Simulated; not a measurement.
# Al8, PBE: a self-consistent calculation at fixed positions

Program: an electronic-structure code (development build), plane waves with its own PAW datasets. The cell is strained, with displaced atoms. It was generated, and needn't be a real material.

## Input

Lengths are in Å, energies in eV and positions fractional. Keys for the starting density, mixing and convergence are left out.

```yaml
crystal:
  lattice:
    - [1.932454, 4.095424, 6.104197]
    - [3.966204, -0.058883, 0.00549]
    - [-2.04473, 4.053709, -1.969497]
  atoms:
    - { symbol: Al, position: [0.003567, 0.019903, 0.03181] }
    - { symbol: Al, position: [0.504616, 0.495431, 0.487839] }
    - { symbol: Al, position: [0.754413, 0.742989, 0.265008] }
    - { symbol: Al, position: [0.116182, 0.636279, 0.390375] }
    - { symbol: Al, position: [0.240554, 0.239024, 0.730043] }
    - { symbol: Al, position: [0.377498, 0.849825, 0.12268] }
    - { symbol: Al, position: [0.631505, 0.112553, 0.866352] }
    - { symbol: Al, position: [0.879129, 0.398875, 0.63397] }
kpoints:
  mp_grid: { grid: [3, 5, 4], shift: [0.0, 0.0, 0.5] }
magnetization:
  spin_polarized: false
scf:
  occupations: { method: fermi_dirac }
  lower_state_search: "off"
hamiltonian:
  pseudopotentials: { kind: paw }
  xc: pbe
basis:
  ecutwfc: 420
```

## Result

- Free energy: -4299.8096 eV per cell, -537.4762 eV per atom (its zero depends on the PAW datasets)
- Energy extrapolated to zero smearing: -4299.7518 eV per cell
- Valence electrons: 24
- k-points at the start of the run: 30
- Spin: not polarised

Electrons near each atom are the smooth valence density's integral over a sphere (radii in Å: Al 1.40). The spheres may overlap, only waves up to 11 Å⁻¹ are summed, and the values aren't ionic charges.

| Atom | Electrons |
|---|---|
| Al 1 | 2.20 |
| Al 2 | 2.15 |
| Al 3 | 2.21 |
| Al 4 | 2.22 |
| Al 5 | 2.16 |
| Al 6 | 2.13 |
| Al 7 | 2.16 |
| Al 8 | 2.23 |

Long-wave Fourier components of the smooth valence density, as its integral over the cell times exp(-iG·r), in electrons:

| h k l | d, Å | Re | Im |
|---|---|---|---|
| 1 0 0 | 7.293 | 0.38 | 0.16 |
| 0 0 1 | 4.434 | -0.45 | -0.18 |
| 1 0 1 | 4.047 | -0.06 | 0.00 |
| 2 0 0 | 3.646 | 0.12 | -0.17 |
| 0 1 -1 | 3.603 | 0.01 | -0.08 |
| 1 0 -1 | 3.574 | -0.08 | 0.06 |
| 1 1 0 | 3.520 | -0.06 | -0.27 |
| 1 1 -1 | 3.491 | 0.34 | 0.24 |
| 0 1 0 | 3.444 | -0.09 | 0.16 |
| 2 0 1 | 3.031 | 0.16 | -0.12 |
| 1 -1 1 | 3.020 | -0.10 | 0.06 |
| 2 1 0 | 2.952 | -0.25 | -0.20 |
| 2 0 -1 | 2.642 | -0.06 | 0.16 |
| 0 1 -2 | 2.415 | 0.04 | 0.03 |

This state isn't known to be the ground state.
